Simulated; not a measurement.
# I2CH2Sr2Se2O6, PBE: a self-consistent calculation at fixed positions

Program: an electronic-structure code (development build), plane waves with its own PAW datasets. The cell is a stack of two films. It was generated, and needn't be a real material.

## Input

Lengths are in Å, energies in eV and positions fractional. Keys for the starting density, mixing and convergence are left out.

```yaml
crystal:
  lattice:
    - [4.344506, 0.008964, -0.012141]
    - [1.593017, -6.505927, 0.072036]
    - [-0.026337, -0.111671, 9.550154]
  atoms:
    - { symbol: I, position: [0.888867, 0.219786, 0.226699] }
    - { symbol: I, position: [0.014283, 0.735586, 0.326355] }
    - { symbol: C, position: [0.819376, 0.94002, 0.187595] }
    - { symbol: H, position: [0.589619, 0.939733, 0.173717] }
    - { symbol: H, position: [0.921867, 0.899176, 0.082802] }
    - { symbol: Sr, position: [0.37978, 0.787506, 0.569724] }
    - { symbol: Sr, position: [0.700697, 0.170796, 0.848939] }
    - { symbol: Se, position: [0.136808, 0.318275, 0.578434] }
    - { symbol: Se, position: [0.001538, 0.620089, 0.847988] }
    - { symbol: O, position: [0.720353, 0.352382, 0.592495] }
    - { symbol: O, position: [0.396326, 0.566193, 0.857833] }
    - { symbol: O, position: [0.231655, 0.143976, 0.702979] }
    - { symbol: O, position: [0.896806, 0.79468, 0.984939] }
    - { symbol: O, position: [0.881175, 0.795879, 0.720816] }
    - { symbol: O, position: [0.266711, 0.125213, 0.443171] }
kpoints:
  mp_grid: { grid: [4, 3, 2], shift: [0.0, 0.0, 0.5] }
magnetization:
  spin_polarized: false
scf:
  occupations: { method: gaussian, width: 0.1034 }
  lower_state_search: "off"
hamiltonian:
  pseudopotentials: { kind: paw }
  xc: pbe
basis:
  ecutwfc: 420
```

## Result

- Free energy: -36736.8211 eV per cell, -2449.1214 eV per atom (its zero depends on the PAW datasets)
- Energy extrapolated to zero smearing: -36736.8211 eV per cell
- Valence electrons: 128
- k-points at the start of the run: 12
- Spin: not polarised

Electrons near each atom are the smooth valence density's integral over a sphere (radii in Å: I 1.40, C 1.06, H 0.66, Sr 1.40, Se 1.40, O 0.95). The spheres may overlap, only waves up to 11 Å⁻¹ are summed, and the values aren't ionic charges.

| Atom | Electrons |
|---|---|
| I 1 | 15.25 |
| I 2 | 15.41 |
| C 3 | 4.59 |
| H 4 | 0.99 |
| H 5 | 1.01 |
| Sr 6 | 8.06 |
| Sr 7 | 7.98 |
| Se 8 | 16.51 |
| Se 9 | 16.92 |
| O 10 | 5.66 |
| O 11 | 5.76 |
| O 12 | 5.87 |
| O 13 | 5.80 |
| O 14 | 5.82 |
| O 15 | 5.62 |

Long-wave Fourier components of the smooth valence density, as its integral over the cell times exp(-iG·r), in electrons:

| h k l | d, Å | Re | Im |
|---|---|---|---|
| 0 0 1 | 9.548 | -13.5 | 13.5 |
| 0 1 0 | 6.508 | -2.33 | 0.02 |
| 0 1 1 | 5.437 | -2.61 | -1.76 |
| 0 1 -1 | 5.320 | 0.39 | 28.0 |
| 0 0 2 | 4.774 | -17.0 | 6.00 |
| 1 0 0 | 4.222 | 40.8 | 1.02 |
| 1 1 0 | 3.999 | -6.20 | 14.0 |
| 0 1 2 | 3.893 | -28.0 | -9.18 |
| 1 0 -1 | 3.877 | -8.82 | 30.1 |
| 1 0 1 | 3.846 | 11.6 | 11.5 |
| 0 1 -2 | 3.807 | 20.9 | 7.62 |
| 1 1 1 | 3.694 | 6.28 | 5.17 |
| 1 1 -1 | 3.683 | 11.3 | 34.9 |
| 0 2 0 | 3.254 | -39.2 | -10.9 |

This state isn't known to be the ground state.
